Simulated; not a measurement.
# Eu2In4As4, PBE: a self-consistent calculation at fixed positions

Program: an electronic-structure code (development build), plane waves with its own PAW datasets. The cell is a known structure type with other elements put in, then strained and with its atoms displaced. It was generated, and needn't be a real material.

## Input

Lengths are in Å, energies in eV and positions fractional. Keys for the starting density, mixing and convergence are left out.

```yaml
crystal:
  lattice:
    - [4.235107, -0.002961, -0.002482]
    - [-2.120118, 3.662953, 0.001728]
    - [-0.010697, 0.002425, 18.247302]
  atoms:
    - { symbol: Eu, position: [0.097103, 0.08385, 0.984874] }
    - { symbol: Eu, position: [0.063759, 0.112419, 0.509389] }
    - { symbol: In, position: [0.700111, 0.331908, 0.17514] }
    - { symbol: In, position: [0.350926, 0.717082, 0.683233] }
    - { symbol: In, position: [0.668224, 0.287526, 0.328066] }
    - { symbol: In, position: [0.279827, 0.660013, 0.840965] }
    - { symbol: As, position: [0.328447, 0.719611, 0.113898] }
    - { symbol: As, position: [0.67938, 0.328515, 0.612124] }
    - { symbol: As, position: [0.386961, 0.627789, 0.389216] }
    - { symbol: As, position: [0.683451, 0.411771, 0.903516] }
kpoints:
  mp_grid: { grid: [5, 5, 1], shift: [0.0, 0.0, 0.5] }
magnetization:
  spin_polarized: false
scf:
  occupations: { method: fermi_dirac }
  lower_state_search: "off"
hamiltonian:
  pseudopotentials: { kind: paw }
  xc: pbe
basis:
  ecutwfc: 420
```

## Result

- Free energy: -59339.8782 eV per cell, -5933.9878 eV per atom (its zero depends on the PAW datasets)
- Energy extrapolated to zero smearing: -59338.9967 eV per cell
- Valence electrons: 146
- k-points at the start of the run: 13
- Spin: not polarised

Electrons near each atom are the smooth valence density's integral over a sphere (radii in Å: Eu 1.40, In 1.40, As 1.40). The spheres may overlap, only waves up to 11 Å⁻¹ are summed, and the values aren't ionic charges.

| Atom | Electrons |
|---|---|
| Eu 1 | 14.83 |
| Eu 2 | 14.74 |
| In 3 | 11.52 |
| In 4 | 11.42 |
| In 5 | 11.51 |
| In 6 | 11.53 |
| As 7 | 14.12 |
| As 8 | 14.15 |
| As 9 | 14.15 |
| As 10 | 14.34 |

Long-wave Fourier components of the smooth valence density, as the integral over the cell of the density times exp(-iG·r), in electrons:

| h k l | d, Å | Re | Im |
|---|---|---|---|
| 0 0 1 | 18.247 | 2.14 | 1.12 |
| 0 0 2 | 9.124 | 15.9 | 2.59 |
| 0 0 3 | 6.082 | 2.30 | 9.21 |
| 0 0 4 | 4.562 | -34.8 | 9.58 |
| 1 -1 0 | 3.668 | -19.2 | 0.67 |
| 1 0 0 | 3.664 | -17.9 | -7.35 |
| 0 1 0 | 3.662 | -19.8 | -9.80 |
| 0 0 5 | 3.650 | -5.50 | 14.2 |
| 1 -1 -1 | 3.597 | -5.69 | -11.5 |
| 1 -1 1 | 3.596 | -1.39 | -7.36 |
| 1 0 -1 | 3.593 | -1.52 | -9.58 |
| 1 0 1 | 3.592 | 8.13 | 0.00 |
| 0 1 1 | 3.590 | -5.92 | 6.60 |
| 0 1 -1 | 3.590 | 3.85 | 8.54 |

This state isn't known to be the ground state. Spin polarisation was switched off, and a magnetic state may lie much lower.
